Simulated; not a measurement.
# NiSnSb6, PBEsol: a self-consistent calculation at fixed positions

Program: an electronic-structure code (development build), plane waves with its own PAW datasets. The cell is a known structure type with other elements put in, at an estimated volume. It was generated, and needn't be a real material.

## Input

Lengths are in Å, energies in eV and positions fractional. Keys for the starting density, mixing and convergence are left out.

```yaml
crystal:
  lattice:
    - [3.270931, 5.665414, 0.0]
    - [-3.270931, 5.665414, 0.0]
    - [-3.270931, 1.888467, 5.825291]
  atoms:
    - { symbol: Ni, position: [0.5, 0.0, 0.5] }
    - { symbol: Sn, position: [0.0, 0.0, 0.0] }
    - { symbol: Sb, position: [0.421, 0.56, 0.249] }
    - { symbol: Sb, position: [0.019, 0.172, 0.249] }
    - { symbol: Sb, position: [0.809, 0.77, 0.249] }
    - { symbol: Sb, position: [0.579, 0.44, 0.751] }
    - { symbol: Sb, position: [0.981, 0.828, 0.751] }
    - { symbol: Sb, position: [0.191, 0.23, 0.751] }
kpoints:
  mp_grid: { grid: [4, 4, 3], shift: [0.0, 0.5, 0.5] }
magnetization:
  spin_polarized: false
scf:
  occupations: { method: fermi_dirac }
  lower_state_search: "off"
hamiltonian:
  pseudopotentials: { kind: paw }
  xc: pbesol
basis:
  ecutwfc: 420
```

## Result

- Free energy: -50195.1973 eV per cell, -6274.3997 eV per atom (its zero depends on the PAW datasets)
- Energy extrapolated to zero smearing: -50195.0997 eV per cell
- Valence electrons: 122
- k-points at the start of the run: 24
- Spin: not polarised

Electrons near each atom are the smooth valence density's integral over a sphere (radii in Å: Ni 1.38, Sn 1.40, Sb 1.40). The spheres may overlap, only waves up to 11 Å⁻¹ are summed, and the values aren't ionic charges.

| Atom | Electrons |
|---|---|
| Ni 1 | 17.13 |
| Sn 2 | 13.23 |
| Sb 3 | 13.08 |
| Sb 4 | 13.09 |
| Sb 5 | 13.08 |
| Sb 6 | 13.08 |
| Sb 7 | 13.09 |
| Sb 8 | 13.08 |

Long-wave Fourier components of the smooth valence density, as its integral over the cell times exp(-iG·r), in electrons:

| h k l | d, Å | Re | Im |
|---|---|---|---|
| 0 0 1 | 5.825 | -4.33 | 0.00 |
| 0 1 1 | 5.389 | 6.78 | 0.00 |
| 1 0 0 | 5.389 | 6.82 | 0.00 |
| 1 1 0 | 5.389 | 6.82 | 0.00 |
| 1 0 -1 | 4.754 | 19.0 | 0.00 |
| 0 1 0 | 4.754 | 19.0 | 0.00 |
| 1 1 1 | 4.754 | 19.0 | 0.00 |
| 1 1 -1 | 3.460 | 30.2 | 0.00 |
| 0 1 2 | 3.460 | 30.2 | 0.00 |
| 1 0 1 | 3.460 | 30.3 | 0.00 |
| 1 -1 -1 | 3.271 | -2.25 | 0.00 |
| 2 1 0 | 3.271 | -2.23 | 0.00 |
| 1 2 1 | 3.271 | -2.24 | 0.00 |
| 1 0 -2 | 2.975 | -13.8 | 0.00 |

This state isn't known to be the ground state.
